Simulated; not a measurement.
# Cu5Nd, r2SCAN: a self-consistent calculation at fixed positions

Program: an electronic-structure code (development build), plane waves with its own PAW datasets. The cell is a known structure type with other elements put in, then strained and with its atoms displaced. It was generated, and needn't be a real material.

## Input

Lengths are in Å, energies in eV and positions fractional. Keys for the starting density, mixing and convergence are left out.

```yaml
crystal:
  lattice:
    - [2.64827, 4.528967, -0.051163]
    - [-2.55402, 4.474552, -0.069514]
    - [0.014644, -0.055597, 4.19509]
  atoms:
    - { symbol: Cu, position: [0.332288, 0.36807, 0.965277] }
    - { symbol: Cu, position: [0.674271, 0.621919, 0.029651] }
    - { symbol: Cu, position: [0.477362, 0.518629, 0.526726] }
    - { symbol: Cu, position: [0.426322, 0.053856, 0.450444] }
    - { symbol: Cu, position: [0.017849, 0.442507, 0.478054] }
    - { symbol: Nd, position: [0.054873, 0.013235, 0.981444] }
kpoints:
  mp_grid: { grid: [4, 4, 4], shift: [0.5, 0.5, 0.0] }
magnetization:
  spin_polarized: false
scf:
  occupations: { method: fermi_dirac }
  lower_state_search: standard
hamiltonian:
  pseudopotentials: { kind: paw }
  xc: r2scan
basis:
  ecutwfc: 500
```

## Result

- Free energy: -40498.0477 eV per cell, -6749.6746 eV per atom (its zero depends on the PAW datasets)
- Energy extrapolated to zero smearing: -40497.8388 eV per cell
- Valence electrons: 109
- k-points at the start of the run: 32
- Spin: not polarised

Electrons near each atom are the smooth valence density's integral over a sphere (radii in Å: Cu 1.40, Nd 1.40). The spheres may overlap, only waves up to 11 Å⁻¹ are summed, and the values aren't ionic charges.

| Atom | Electrons |
|---|---|
| Cu 1 | 18.78 |
| Cu 2 | 18.64 |
| Cu 3 | 18.71 |
| Cu 4 | 18.90 |
| Cu 5 | 18.91 |
| Nd 6 | 11.54 |

Long-wave Fourier components of the smooth valence density, as its integral over the cell times exp(-iG·r), in electrons:

| h k l | d, Å | Re | Im |
|---|---|---|---|
| 1 0 0 | 4.545 | -21.9 | -14.7 |
| 1 1 0 | 4.500 | -17.3 | -9.96 |
| 0 1 0 | 4.463 | -30.3 | -11.1 |
| 0 0 1 | 4.194 | -6.84 | -2.98 |
| 1 1 -1 | 3.110 | 17.7 | -7.46 |
| 1 0 -1 | 3.093 | 1.43 | 8.14 |
| 0 1 -1 | 3.087 | -0.45 | 11.3 |
| 1 0 1 | 3.071 | 8.53 | 8.10 |
| 1 1 1 | 3.028 | 4.48 | 11.5 |
| 0 1 1 | 3.027 | 3.04 | 2.74 |
| 2 1 0 | 2.623 | 14.9 | -0.61 |
| 1 -1 0 | 2.601 | 22.8 | -2.79 |
| 1 2 0 | 2.575 | 12.9 | 10.3 |
| 2 0 0 | 2.272 | 21.2 | 8.54 |

This state isn't known to be the ground state.
